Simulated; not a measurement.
# Y4Be4Pb2, r2SCAN: a self-consistent calculation at fixed positions

Program: an electronic-structure code (development build), plane waves with its own PAW datasets. The cell is a known structure type with other elements put in, then strained and with its atoms displaced. It was generated, and needn't be a real material.

## Input

Lengths are in Å, energies in eV and positions fractional. Keys for the starting density, mixing and convergence are left out.

```yaml
crystal:
  lattice:
    - [7.596061, -0.068682, -0.020415]
    - [-0.068682, 7.348515, -0.038765]
    - [-0.009718, -0.018453, 3.604674]
  atoms:
    - { symbol: "Y", position: [0.172085, 0.671656, 0.494221] }
    - { symbol: "Y", position: [0.320947, 0.165288, 0.502543] }
    - { symbol: "Y", position: [0.824758, 0.325831, 0.503294] }
    - { symbol: "Y", position: [0.67652, 0.832724, 0.506779] }
    - { symbol: Be, position: [0.377275, 0.878865, 0.008808] }
    - { symbol: Be, position: [0.122534, 0.372519, 0.99865] }
    - { symbol: Be, position: [0.624442, 0.135477, 0.991762] }
    - { symbol: Be, position: [0.870897, 0.617509, 0.997438] }
    - { symbol: Pb, position: [0.997706, 0.998889, 0.023324] }
    - { symbol: Pb, position: [0.495537, 0.497934, 0.991272] }
kpoints:
  mp_grid: { grid: [3, 3, 5], shift: [0.5, 0.5, 0.0] }
magnetization:
  spin_polarized: false
scf:
  occupations: { method: fermi_dirac, width: 0.0141 }
  lower_state_search: "off"
hamiltonian:
  pseudopotentials: { kind: paw }
  xc: r2scan
basis:
  ecutwfc: 500
```

## Result

- Free energy: -39654.9529 eV per cell, -3965.4953 eV per atom (its zero depends on the PAW datasets)
- Energy extrapolated to zero smearing: -39654.9475 eV per cell
- Valence electrons: 80
- k-points at the start of the run: 23
- Spin: not polarised

Electrons near each atom are the smooth valence density's integral over a sphere (radii in Å: Y 1.40, Be 1.31, Pb 1.40). The spheres may overlap, only waves up to 11 Å⁻¹ are summed, and the values aren't ionic charges.

| Atom | Electrons |
|---|---|
| Y 1 | 8.90 |
| Y 2 | 8.92 |
| Y 3 | 8.94 |
| Y 4 | 8.90 |
| Be 5 | 1.73 |
| Be 6 | 1.72 |
| Be 7 | 1.74 |
| Be 8 | 1.71 |
| Pb 9 | 12.18 |
| Pb 10 | 12.16 |

Long-wave Fourier components of the smooth valence density, as its integral over the cell times exp(-iG·r), in electrons:

| h k l | d, Å | Re | Im |
|---|---|---|---|
| 1 0 0 | 7.595 | 0.41 | -0.08 |
| 0 1 0 | 7.347 | 0.61 | -0.28 |
| 1 -1 0 | 5.330 | 12.1 | 0.12 |
| 1 1 0 | 5.233 | 12.4 | 0.47 |
| 2 0 0 | 3.797 | 2.81 | 0.53 |
| 0 2 0 | 3.674 | 4.47 | 0.18 |
| 0 0 1 | 3.604 | -4.33 | -0.52 |
| 2 -1 0 | 3.399 | -15.0 | -0.32 |
| 2 1 0 | 3.349 | 13.8 | 0.13 |
| 1 -2 0 | 3.331 | 15.1 | -0.17 |
| 1 2 0 | 3.284 | -15.7 | -0.64 |
| 1 0 -1 | 3.263 | 0.13 | 1.73 |
| 0 1 -1 | 3.249 | -0.74 | 1.34 |
| 1 0 1 | 3.249 | -0.81 | -1.92 |

This state isn't known to be the ground state.
